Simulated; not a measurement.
# As4Ru2, r2SCAN: a self-consistent calculation at fixed positions

Program: an electronic-structure code (development build), plane waves with its own PAW datasets. The cell is a crystal's, with a point defect. It was generated, and needn't be a real material.

## Input

Lengths are in Å, energies in eV and positions fractional. Keys for the starting density, mixing and convergence are left out.

```yaml
crystal:
  lattice:
    - [5.396576, -0.004116, -0.01408]
    - [-0.004689, 6.143877, 0.035068]
    - [-0.007701, 0.016835, 2.936072]
  atoms:
    - { symbol: As, position: [0.951039, 0.973679, 0.999179] }
    - { symbol: Ru, position: [0.49157, 0.523323, 0.493201] }
    - { symbol: As, position: [0.137456, 0.355912, 0.968925] }
    - { symbol: As, position: [0.840922, 0.650789, 0.997649] }
    - { symbol: Ru, position: [0.68077, 0.181364, 0.389399] }
    - { symbol: As, position: [0.311425, 0.82125, 0.420026] }
kpoints:
  mp_grid: { grid: [4, 3, 6], shift: [0.0, 0.5, 0.5] }
magnetization:
  spin_polarized: false
scf:
  occupations: { method: fermi_dirac }
  lower_state_search: "off"
hamiltonian:
  pseudopotentials: { kind: paw }
  xc: r2scan
basis:
  ecutwfc: 500
```

## Result

- Free energy: -31234.7045 eV per cell, -5205.7841 eV per atom (its zero depends on the PAW datasets)
- Energy extrapolated to zero smearing: -31234.6296 eV per cell
- Valence electrons: 92
- k-points at the start of the run: 36
- Spin: not polarised

Electrons near each atom are the smooth valence density's integral over a sphere (radii in Å: As 1.40, Ru 1.40). The spheres may overlap, only waves up to 11 Å⁻¹ are summed, and the values aren't ionic charges.

| Atom | Electrons |
|---|---|
| As 1 | 14.91 |
| Ru 2 | 15.79 |
| As 3 | 14.16 |
| As 4 | 14.68 |
| Ru 5 | 15.31 |
| As 6 | 14.58 |

Long-wave Fourier components of the smooth valence density, as its integral over the cell times exp(-iG·r), in electrons:

| h k l | d, Å | Re | Im |
|---|---|---|---|
| 0 1 0 | 6.144 | -5.06 | 3.89 |
| 1 0 0 | 5.396 | 3.68 | 4.53 |
| 1 -1 0 | 4.057 | 6.27 | 3.97 |
| 1 1 0 | 4.051 | 14.6 | 3.54 |
| 0 2 0 | 3.072 | 0.70 | 0.97 |
| 0 0 1 | 2.936 | 4.00 | -9.16 |
| 2 0 0 | 2.698 | -1.37 | 5.49 |
| 1 -2 0 | 2.671 | -24.2 | -4.91 |
| 1 2 0 | 2.668 | 27.4 | 8.21 |
| 0 1 1 | 2.661 | 0.75 | -5.70 |
| 0 1 -1 | 2.637 | 0.01 | 4.24 |
| 1 0 -1 | 2.585 | 31.2 | 0.15 |
| 1 0 1 | 2.573 | 35.1 | 11.1 |
| 2 -1 0 | 2.472 | 22.5 | 5.42 |

This state isn't known to be the ground state.
